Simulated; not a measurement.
# Bi2O2Br2, r2SCAN: a self-consistent calculation at fixed positions

Program: an electronic-structure code (development build), plane waves with its own PAW datasets. The cell is disordered. It was generated, and needn't be a real material.

## Input

Lengths are in Å, energies in eV and positions fractional. Keys for the starting density, mixing and convergence are left out.

```yaml
crystal:
  lattice:
    - [6.096614, 0.26529, 0.654565]
    - [-0.174387, 4.444337, 0.128908]
    - [-0.664925, -0.166116, 4.715206]
  atoms:
    - { symbol: Bi, position: [0.456183, 0.394517, 0.788103] }
    - { symbol: Bi, position: [0.933261, 0.553504, 0.059758] }
    - { symbol: O, position: [0.308568, 0.763732, 0.378445] }
    - { symbol: O, position: [0.280832, 0.277307, 0.281965] }
    - { symbol: Br, position: [0.035684, 0.051975, 0.643144] }
    - { symbol: Br, position: [0.647579, 0.048114, 0.295373] }
kpoints:
  mp_grid: { grid: [3, 4, 4], shift: [0.5, 0.5, 0.0] }
magnetization:
  spin_polarized: false
scf:
  occupations: { method: fermi_dirac }
  lower_state_search: "off"
hamiltonian:
  pseudopotentials: { kind: paw }
  xc: r2scan
basis:
  ecutwfc: 500
```

## Result

- Free energy: -31537.1908 eV per cell, -5256.1985 eV per atom (its zero depends on the PAW datasets)
- Energy extrapolated to zero smearing: -31537.1276 eV per cell
- Valence electrons: 56
- k-points at the start of the run: 24
- Spin: not polarised

Electrons near each atom are the smooth valence density's integral over a sphere (radii in Å: Bi 1.40, O 0.95, Br 1.40). The spheres may overlap, only waves up to 11 Å⁻¹ are summed, and the values aren't ionic charges.

| Atom | Electrons |
|---|---|
| Bi 1 | 12.52 |
| Bi 2 | 12.56 |
| O 3 | 5.34 |
| O 4 | 5.39 |
| Br 5 | 6.04 |
| Br 6 | 6.07 |

Long-wave Fourier components of the smooth valence density, as its integral over the cell times exp(-iG·r), in electrons:

| h k l | d, Å | Re | Im |
|---|---|---|---|
| 1 0 0 | 6.134 | -1.56 | -5.91 |
| 0 0 1 | 4.762 | 3.66 | -3.15 |
| 0 1 0 | 4.449 | -10.1 | -5.88 |
| 1 0 -1 | 3.826 | 6.08 | 11.8 |
| 1 0 1 | 3.700 | 5.19 | 2.37 |
| 1 1 0 | 3.614 | -1.92 | 7.82 |
| 1 -1 0 | 3.589 | 2.71 | -5.97 |
| 0 1 -1 | 3.252 | -16.6 | 3.43 |
| 0 1 1 | 3.250 | -7.18 | -3.80 |
| 2 0 0 | 3.067 | 6.34 | 10.7 |
| 1 1 -1 | 2.908 | -6.75 | -9.01 |
| 1 -1 -1 | 2.894 | -5.24 | -18.6 |
| 1 1 1 | 2.851 | -11.3 | 12.7 |
| 1 -1 1 | 2.839 | 0.66 | 4.34 |

This state isn't known to be the ground state.
